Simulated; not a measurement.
# Sb4Cd4Ag4Be, PBEsol: a self-consistent calculation at fixed positions

Program: an electronic-structure code (development build), plane waves with its own PAW datasets. The cell is a crystal's, with a point defect. It was generated, and needn't be a real material.

## Input

Lengths are in Å, energies in eV and positions fractional. Keys for the starting density, mixing and convergence are left out.

```yaml
crystal:
  lattice:
    - [-6.502192, 3.347258, 3.286814]
    - [3.226883, -3.105761, 6.283705]
    - [3.214984, 3.214643, 0.060391]
  atoms:
    - { symbol: Sb, position: [0.009663, 0.002295, 0.015143] }
    - { symbol: Sb, position: [0.990934, 0.502555, 0.534727] }
    - { symbol: Sb, position: [0.496485, 0.721339, 0.298094] }
    - { symbol: Sb, position: [0.530681, 0.201423, 0.797058] }
    - { symbol: Cd, position: [0.242616, 0.381207, 0.152969] }
    - { symbol: Cd, position: [0.235523, 0.867462, 0.582594] }
    - { symbol: Cd, position: [0.742718, 0.178867, 0.440993] }
    - { symbol: Cd, position: [0.789557, 0.665078, 0.758741] }
    - { symbol: Ag, position: [0.164893, 0.139927, 0.506565] }
    - { symbol: Ag, position: [0.142435, 0.665966, 0.134205] }
    - { symbol: Ag, position: [0.622074, 0.925527, 0.817731] }
    - { symbol: Ag, position: [0.635232, 0.424552, 0.35166] }
    - { symbol: Be, position: [0.346348, 0.540014, 0.678079] }
kpoints:
  mp_grid: { grid: [3, 3, 4], shift: [0.0, 0.5, 0.0] }
magnetization:
  spin_polarized: false
scf:
  occupations: { method: gaussian, width: 0.0102 }
  lower_state_search: "off"
hamiltonian:
  pseudopotentials: { kind: paw }
  xc: pbesol
basis:
  ecutwfc: 420
```

## Result

- Free energy: -88539.8673 eV per cell, -6810.7590 eV per atom (its zero depends on the PAW datasets)
- Energy extrapolated to zero smearing: -88539.8670 eV per cell
- Valence electrons: 218
- k-points at the start of the run: 19
- Spin: not polarised

Electrons near each atom are the smooth valence density's integral over a sphere (radii in Å: Sb 1.40, Cd 1.40, Ag 1.40, Be 1.31). The spheres may overlap, only waves up to 11 Å⁻¹ are summed, and the values aren't ionic charges.

| Atom | Electrons |
|---|---|
| Sb 1 | 13.23 |
| Sb 2 | 13.29 |
| Sb 3 | 13.27 |
| Sb 4 | 13.34 |
| Cd 5 | 18.97 |
| Cd 6 | 19.12 |
| Cd 7 | 19.13 |
| Cd 8 | 18.98 |
| Ag 9 | 18.53 |
| Ag 10 | 18.46 |
| Ag 11 | 18.40 |
| Ag 12 | 18.58 |
| Be 13 | 1.55 |

Long-wave Fourier components of the smooth valence density, as its integral over the cell times exp(-iG·r), in electrons:

| h k l | d, Å | Re | Im |
|---|---|---|---|
| 0 1 0 | 7.597 | -0.03 | 2.75 |
| 1 0 0 | 7.596 | 1.24 | -3.04 |
| 1 -1 0 | 5.910 | -9.34 | -9.49 |
| 1 1 0 | 4.957 | 2.02 | 3.21 |
| 0 0 1 | 4.373 | -27.4 | -1.81 |
| 1 0 -1 | 4.336 | 26.5 | -3.51 |
| 1 -1 -1 | 3.890 | -2.01 | 22.2 |
| 0 1 -1 | 3.834 | 14.2 | -15.5 |
| 0 2 0 | 3.799 | -6.71 | -8.99 |
| 2 0 0 | 3.798 | -29.8 | -56.9 |
| 0 1 1 | 3.747 | -15.1 | 50.3 |
| 1 -2 0 | 3.662 | 2.45 | 24.0 |
| 2 -1 0 | 3.662 | 10.2 | -16.5 |
| 1 1 -1 | 3.653 | -18.8 | 76.8 |

This state isn't known to be the ground state.
